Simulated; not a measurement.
# Ge2BPb4, a composed functional: a self-consistent calculation at fixed positions

Program: an electronic-structure code (development build), plane waves with its own PAW datasets. The cell is a known structure type with other elements put in, at an estimated volume. It was generated, and needn't be a real material.

## Input

Lengths are in Å, energies in eV and positions fractional. Keys for the starting density, mixing and convergence are left out.

```yaml
crystal:
  lattice:
    - [5.505431, 0.0, 0.0]
    - [-2.752715, 4.767851, 0.0]
    - [-2.752715, 1.589284, 7.537452]
  atoms:
    - { symbol: Ge, position: [0.40695, 0.59305, 0.22085] }
    - { symbol: Ge, position: [0.26645, 0.73355, 0.79935] }
    - { symbol: B, position: [0.1244, 0.8756, 0.3732] }
    - { symbol: Pb, position: [0.836, 0.164, 0.508] }
    - { symbol: Pb, position: [0.7006, 0.2994, 0.1018] }
    - { symbol: Pb, position: [0.9967, 0.0033, 0.9901] }
    - { symbol: Pb, position: [0.541, 0.459, 0.623] }
kpoints:
  mp_grid: { grid: [4, 4, 3], shift: [0.5, 0.5, 0.0] }
magnetization:
  spin_polarized: false
scf:
  occupations: { method: fermi_dirac }
  lower_state_search: "off"
hamiltonian:
  pseudopotentials: { kind: paw }
  xc: { exchange: r2scan, correlation: pbesol }
basis:
  ecutwfc: 500
```

## Result

- Free energy: -56509.1100 eV per cell, -8072.7300 eV per atom (its zero depends on the PAW datasets)
- Energy extrapolated to zero smearing: -56509.0512 eV per cell
- Valence electrons: 87
- k-points at the start of the run: 16
- Spin: not polarised

Electrons near each atom are the smooth valence density's integral over a sphere (radii in Å: Ge 1.40, B 1.15, Pb 1.40). The spheres may overlap, only waves up to 11 Å⁻¹ are summed, and the values aren't ionic charges.

| Atom | Electrons |
|---|---|
| Ge 1 | 12.54 |
| Ge 2 | 12.46 |
| B 3 | 2.00 |
| Pb 4 | 11.94 |
| Pb 5 | 11.95 |
| Pb 6 | 11.92 |
| Pb 7 | 11.91 |

Long-wave Fourier components of the smooth valence density, as its integral over the cell times exp(-iG·r), in electrons:

| h k l | d, Å | Re | Im |
|---|---|---|---|
| 0 0 1 | 7.537 | 5.56 | 0.36 |
| 1 -1 -1 | 4.665 | -6.96 | -2.20 |
| 1 0 0 | 4.665 | -6.96 | 2.21 |
| 0 1 0 | 4.665 | -6.96 | -2.21 |
| 1 -1 0 | 4.393 | -0.81 | 9.37 |
| 1 0 -1 | 4.393 | -0.81 | -9.37 |
| 0 1 1 | 4.393 | -0.81 | 9.37 |
| 0 0 2 | 3.769 | 2.08 | -13.6 |
| 1 0 1 | 3.645 | 12.0 | -2.48 |
| 1 -1 -2 | 3.645 | 12.0 | 2.47 |
| 0 1 -1 | 3.645 | 12.0 | 2.48 |
| 1 -1 1 | 3.281 | 5.00 | -8.50 |
| 0 1 2 | 3.281 | 5.00 | -8.50 |
| 1 0 -2 | 3.281 | 5.00 | 8.50 |

This state isn't known to be the ground state.
